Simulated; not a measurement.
# Pr3Ag3Ba3, PBE: a self-consistent calculation at fixed positions

Program: an electronic-structure code (development build), plane waves with its own PAW datasets. The cell is a known structure type with other elements put in, at an estimated volume. It was generated, and needn't be a real material.

## Input

Lengths are in Å, energies in eV and positions fractional. Keys for the starting density, mixing and convergence are left out.

```yaml
crystal:
  lattice:
    - [4.186568, 7.251343, 0.0]
    - [-4.186568, 7.251343, 0.0]
    - [0.0, 0.0, 5.072694]
  atoms:
    - { symbol: Pr, position: [0.4232, 0.5768, 0.0] }
    - { symbol: Pr, position: [0.5768, 0.0, 0.0] }
    - { symbol: Pr, position: [0.0, 0.4232, 0.0] }
    - { symbol: Ag, position: [0.0, 0.0, 0.0] }
    - { symbol: Ag, position: [0.3333, 0.3334, 0.5] }
    - { symbol: Ag, position: [0.6667, 0.6666, 0.5] }
    - { symbol: Ba, position: [0.7567, 0.2433, 0.5] }
    - { symbol: Ba, position: [0.2433, 0.0, 0.5] }
    - { symbol: Ba, position: [0.0, 0.7567, 0.5] }
kpoints:
  mp_grid: { grid: [3, 3, 4], shift: [0.0, 0.0, 0.5] }
magnetization:
  spin_polarized: false
scf:
  occupations: { method: fermi_dirac }
  lower_state_search: "off"
hamiltonian:
  pseudopotentials: { kind: paw }
  xc: pbe
basis:
  ecutwfc: 420
```

## Result

- Free energy: -61420.9352 eV per cell, -6824.5484 eV per atom (its zero depends on the PAW datasets)
- Energy extrapolated to zero smearing: -61419.9397 eV per cell
- Valence electrons: 126
- k-points at the start of the run: 8
- Spin: not polarised

Electrons near each atom are the smooth valence density's integral over a sphere (radii in Å: Pr 1.40, Ag 1.40, Ba 1.40). The spheres may overlap, only waves up to 11 Å⁻¹ are summed, and the values aren't ionic charges.

| Atom | Electrons |
|---|---|
| Pr 1 | 10.34 |
| Pr 2 | 10.34 |
| Pr 3 | 10.34 |
| Ag 4 | 18.10 |
| Ag 5 | 18.03 |
| Ag 6 | 18.03 |
| Ba 7 | 7.46 |
| Ba 8 | 7.46 |
| Ba 9 | 7.46 |

Long-wave Fourier components of the smooth valence density, as its integral over the cell times exp(-iG·r), in electrons:

| h k l | d, Å | Re | Im |
|---|---|---|---|
| 0 1 0 | 7.251 | 0.26 | 0.00 |
| 1 0 0 | 7.251 | 0.28 | 0.00 |
| 1 1 0 | 7.251 | 0.28 | 0.00 |
| 0 0 1 | 5.073 | -8.18 | 0.00 |
| 1 2 0 | 4.187 | 31.2 | 3.61 |
| 1 -1 0 | 4.187 | 31.2 | 3.61 |
| 2 1 0 | 4.187 | 31.2 | -3.61 |
| 0 1 1 | 4.157 | 18.5 | 0.00 |
| 0 1 -1 | 4.157 | 18.5 | 0.00 |
| 1 0 1 | 4.157 | 18.4 | 0.00 |
| 1 0 -1 | 4.157 | 18.4 | 0.00 |
| 1 1 1 | 4.157 | 18.4 | 0.00 |
| 1 1 -1 | 4.157 | 18.4 | 0.00 |
| 0 2 0 | 3.626 | 10.5 | 0.00 |

This state isn't known to be the ground state.
